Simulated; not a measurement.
# Ca4Si6Ag2Ge, PBE: a self-consistent calculation at fixed positions

Program: an electronic-structure code (development build), plane waves with its own PAW datasets. The cell is a crystal's, with a point defect. It was generated, and needn't be a real material.

## Input

Lengths are in Å, energies in eV and positions fractional. Keys for the starting density, mixing and convergence are left out.

```yaml
crystal:
  lattice:
    - [-4.18441, 7.438738, -0.079072]
    - [4.277102, 0.00605, 4.489973]
    - [4.305539, 7.508725, -0.017278]
  atoms:
    - { symbol: Ca, position: [0.216686, 0.49566, 0.788531] }
    - { symbol: Ca, position: [0.766857, 0.510837, 0.266689] }
    - { symbol: Ca, position: [0.252817, 0.486, 0.267897] }
    - { symbol: Ca, position: [0.750265, 0.529163, 0.742174] }
    - { symbol: Si, position: [0.838503, 0.999225, 0.317225] }
    - { symbol: Si, position: [0.157585, 0.984594, 0.695278] }
    - { symbol: Si, position: [0.661481, 0.001634, 0.183372] }
    - { symbol: Si, position: [0.347885, 0.025299, 0.799778] }
    - { symbol: Si, position: [0.153094, 0.995575, 0.167318] }
    - { symbol: Si, position: [0.843758, 0.02195, 0.82756] }
    - { symbol: Ag, position: [0.674163, 0.025133, 0.660234] }
    - { symbol: Ag, position: [0.304729, 0.956797, 0.358354] }
    - { symbol: Ge, position: [0.063612, 0.394994, 0.145497] }
kpoints:
  mp_grid: { grid: [3, 4, 3], shift: [0.5, 0.5, 0.0] }
magnetization:
  spin_polarized: false
scf:
  occupations: { method: fermi_dirac }
  lower_state_search: "off"
hamiltonian:
  pseudopotentials: { kind: paw }
  xc: pbe
basis:
  ecutwfc: 420
```

## Result

- Free energy: -30555.9026 eV per cell, -2350.4540 eV per atom (its zero depends on the PAW datasets)
- Energy extrapolated to zero smearing: -30555.8150 eV per cell
- Valence electrons: 116
- k-points at the start of the run: 18
- Spin: not polarised

Electrons near each atom are the smooth valence density's integral over a sphere (radii in Å: Ca 1.40, Si 1.40, Ag 1.40, Ge 1.40). The spheres may overlap, only waves up to 11 Å⁻¹ are summed, and the values aren't ionic charges.

| Atom | Electrons |
|---|---|
| Ca 1 | 8.63 |
| Ca 2 | 8.51 |
| Ca 3 | 8.60 |
| Ca 4 | 8.36 |
| Si 5 | 4.46 |
| Si 6 | 3.41 |
| Si 7 | 3.33 |
| Si 8 | 3.43 |
| Si 9 | 3.31 |
| Si 10 | 3.24 |
| Ag 11 | 18.23 |
| Ag 12 | 18.18 |
| Ge 13 | 13.96 |

Long-wave Fourier components of the smooth valence density, as its integral over the cell times exp(-iG·r), in electrons:

| h k l | d, Å | Re | Im |
|---|---|---|---|
| 1 0 1 | 7.473 | -10.2 | -14.2 |
| 0 1 1 | 5.728 | -23.4 | 3.11 |
| 1 -1 0 | 5.716 | -22.4 | 10.7 |
| 0 0 1 | 5.692 | -9.53 | -8.69 |
| 1 0 0 | 5.610 | 3.70 | -5.50 |
| 0 1 0 | 4.458 | 5.59 | -4.80 |
| 1 -1 -1 | 4.244 | 14.4 | 6.41 |
| 1 0 2 | 3.899 | 20.7 | -9.89 |
| 1 1 2 | 3.887 | 25.8 | 11.1 |
| 2 -1 1 | 3.876 | 27.8 | 7.38 |
| 1 -1 1 | 3.851 | -2.54 | 12.1 |
| 2 0 1 | 3.821 | 28.2 | -9.21 |
| 1 1 1 | 3.807 | -26.0 | 6.12 |
| 2 0 2 | 3.736 | -2.22 | -9.84 |

This state isn't known to be the ground state.
